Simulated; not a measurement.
# Sr2H2Ge2Ga2, a composed functional: a self-consistent calculation at fixed positions

Program: an electronic-structure code (development build), plane waves with its own PAW datasets. The cell is a known structure type with other elements put in, at an estimated volume, with no exact symmetry. It was generated, and needn't be a real material.

## Input

Lengths are in Å, energies in eV and positions fractional. Keys for the starting density, mixing and convergence are left out.

```yaml
crystal:
  lattice:
    - [4.30058232, -0.12859438, -5.01311505]
    - [-2.12839087, 3.71483698, 0.11323257]
    - [4.20133273, 0.12186871, 4.92878492]
  atoms:
    - { symbol: Sr, position: [0.004859, 0.977413, 0.990396] }
    - { symbol: Sr, position: [0.511654, 0.993174, 0.499631] }
    - { symbol: H, position: [0.375397, 0.317431, 0.282106] }
    - { symbol: H, position: [0.880008, 0.353395, 0.79569] }
    - { symbol: Ge, position: [0.456479, 0.666432, 0.877388] }
    - { symbol: Ge, position: [0.947333, 0.684368, 0.375106] }
    - { symbol: Ga, position: [0.060095, 0.364598, 0.61685] }
    - { symbol: Ga, position: [0.539118, 0.298554, 0.105708] }
kpoints:
  mp_grid: { grid: [3, 5, 3], shift: [0.0, 0.0, 0.0] }
magnetization:
  spin_polarized: false
scf:
  occupations: { method: fermi_dirac }
  lower_state_search: "off"
hamiltonian:
  pseudopotentials: { kind: paw }
  xc: { exchange: b88, correlation: pbe }
basis:
  ecutwfc: 420
```

## Result

- Free energy: -23346.0769 eV per cell, -2918.2596 eV per atom (its zero depends on the PAW datasets)
- Energy extrapolated to zero smearing: -23346.0751 eV per cell
- Valence electrons: 76
- k-points at the start of the run: 23
- Spin: not polarised

Electrons near each atom are the smooth valence density's integral over a sphere (radii in Å: Sr 1.40, H 0.66, Ge 1.40, Ga 1.40). The spheres may overlap, only waves up to 11 Å⁻¹ are summed, and the values aren't ionic charges.

| Atom | Electrons |
|---|---|
| Sr 1 | 8.10 |
| Sr 2 | 8.06 |
| H 3 | 0.69 |
| H 4 | 0.68 |
| Ge 5 | 13.06 |
| Ge 6 | 13.00 |
| Ga 7 | 12.19 |
| Ga 8 | 12.23 |

Long-wave Fourier components of the smooth valence density, as its integral over the cell times exp(-iG·r), in electrons:

| h k l | d, Å | Re | Im |
|---|---|---|---|
| 0 0 1 | 5.942 | 0.71 | 0.93 |
| 1 0 0 | 5.899 | -0.61 | -0.44 |
| 1 0 -1 | 4.966 | -26.3 | 0.49 |
| 1 -1 0 | 4.006 | -1.08 | -1.42 |
| 0 1 -1 | 3.854 | 2.14 | 1.44 |
| 0 1 0 | 3.710 | -8.92 | 1.90 |
| 1 -1 1 | 3.689 | -11.5 | -2.56 |
| 1 0 1 | 3.687 | -10.3 | -1.03 |
| 1 -1 -1 | 3.046 | 39.3 | 0.00 |
| 1 0 -2 | 3.029 | 0.27 | -0.25 |
| 2 -1 0 | 3.023 | 12.4 | -3.67 |
| 2 0 -1 | 3.011 | -0.26 | 0.95 |
| 0 0 2 | 2.971 | 11.1 | 2.78 |
| 2 0 0 | 2.949 | 39.3 | 0.91 |

This state isn't known to be the ground state.
